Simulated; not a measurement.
# FeO3La, r2SCAN with spin-orbit coupling: a self-consistent calculation at fixed positions

Program: an electronic-structure code (development build), plane waves with its own PAW datasets. The cell is strained, with displaced atoms. It was generated, and needn't be a real material.

## Input

Lengths are in Å, energies in eV and positions fractional. Keys for the starting density, mixing and convergence are left out.

```yaml
crystal:
  lattice:
    - [3.897021, -0.007019, -0.01305]
    - [-0.007019, 3.897853, -0.043277]
    - [-0.01305, -0.043277, 3.889577]
  atoms:
    - { symbol: Fe, position: [0.512191, 0.514001, 0.48435], spin: 4, spin_axis: [-0.00335, -0.01113, 0.99993] }
    - { symbol: O, position: [0.479016, 0.449772, 0.98546] }
    - { symbol: O, position: [0.038074, 0.529239, 0.481349] }
    - { symbol: O, position: [0.494586, 0.990737, 0.524924] }
    - { symbol: La, position: [0.984153, 0.993262, 0.971222] }
kpoints:
  mp_grid: { grid: [5, 5, 5], shift: [0.0, 0.5, 0.5] }
magnetization:
  noncollinear: true
  spin_orbit: true
scf:
  occupations: { method: fermi_dirac }
hamiltonian:
  pseudopotentials: { kind: paw_fr }
  xc: r2scan
basis:
  ecutwfc: 500
```

## Result

- Free energy: -12446.0837 eV per cell, -2489.2167 eV per atom (its zero depends on the PAW datasets)
- Energy extrapolated to zero smearing: -12446.0562 eV per cell
- Valence electrons: 45
- k-points at the start of the run: 125
- Spin: spinor wavefunctions
- Total spin moment of the cell: about (0.0, -0.1, 4.2) μB

Electrons near each atom are the smooth valence density's integral over a sphere (radii in Å: Fe 1.40, O 0.95, La 1.40). The spheres may overlap, only waves up to 11 Å⁻¹ are summed, and the values aren't ionic charges. The spin moments are the program's own, under a smooth weight round each atom that overlaps its neighbours', so an atom can show some of a neighbour's spin and they needn't add up to the total.

| Atom | Electrons | Spin moment (x, y, z), μB |
|---|---|---|
| Fe 1 | 16.54 | -0.01, -0.04, 3.58 |
| O 2 | 5.75 | 0.00, -0.01, 0.47 |
| O 3 | 5.76 | 0.00, -0.01, 0.46 |
| O 4 | 5.77 | 0.00, -0.01, 0.50 |
| La 5 | 8.08 | 0.00, 0.00, 0.00 |

Long-wave Fourier components of the smooth valence density, as the integral over the cell of the density times exp(-iG·r), in electrons:

| h k l | d, Å | Re | Im |
|---|---|---|---|
| 0 1 0 | 3.897 | -11.7 | 1.00 |
| 1 0 0 | 3.897 | -12.2 | -0.53 |
| 0 0 1 | 3.889 | -12.1 | 0.47 |
| 0 1 -1 | 2.784 | 9.72 | -5.68 |
| 1 0 -1 | 2.762 | 9.86 | -0.01 |
| 1 -1 0 | 2.761 | 9.77 | -0.13 |
| 1 1 0 | 2.751 | 9.59 | 1.95 |
| 1 0 1 | 2.743 | 9.73 | 0.21 |
| 0 1 1 | 2.723 | 9.96 | -0.71 |
| 1 1 -1 | 2.268 | 3.05 | 2.66 |
| 1 -1 1 | 2.263 | 3.45 | -1.28 |
| 1 -1 -1 | 2.240 | 3.23 | -0.56 |
| 1 1 1 | 2.224 | 2.61 | 1.78 |
| 0 2 0 | 1.949 | 17.3 | -0.31 |

This state isn't known to be the ground state.
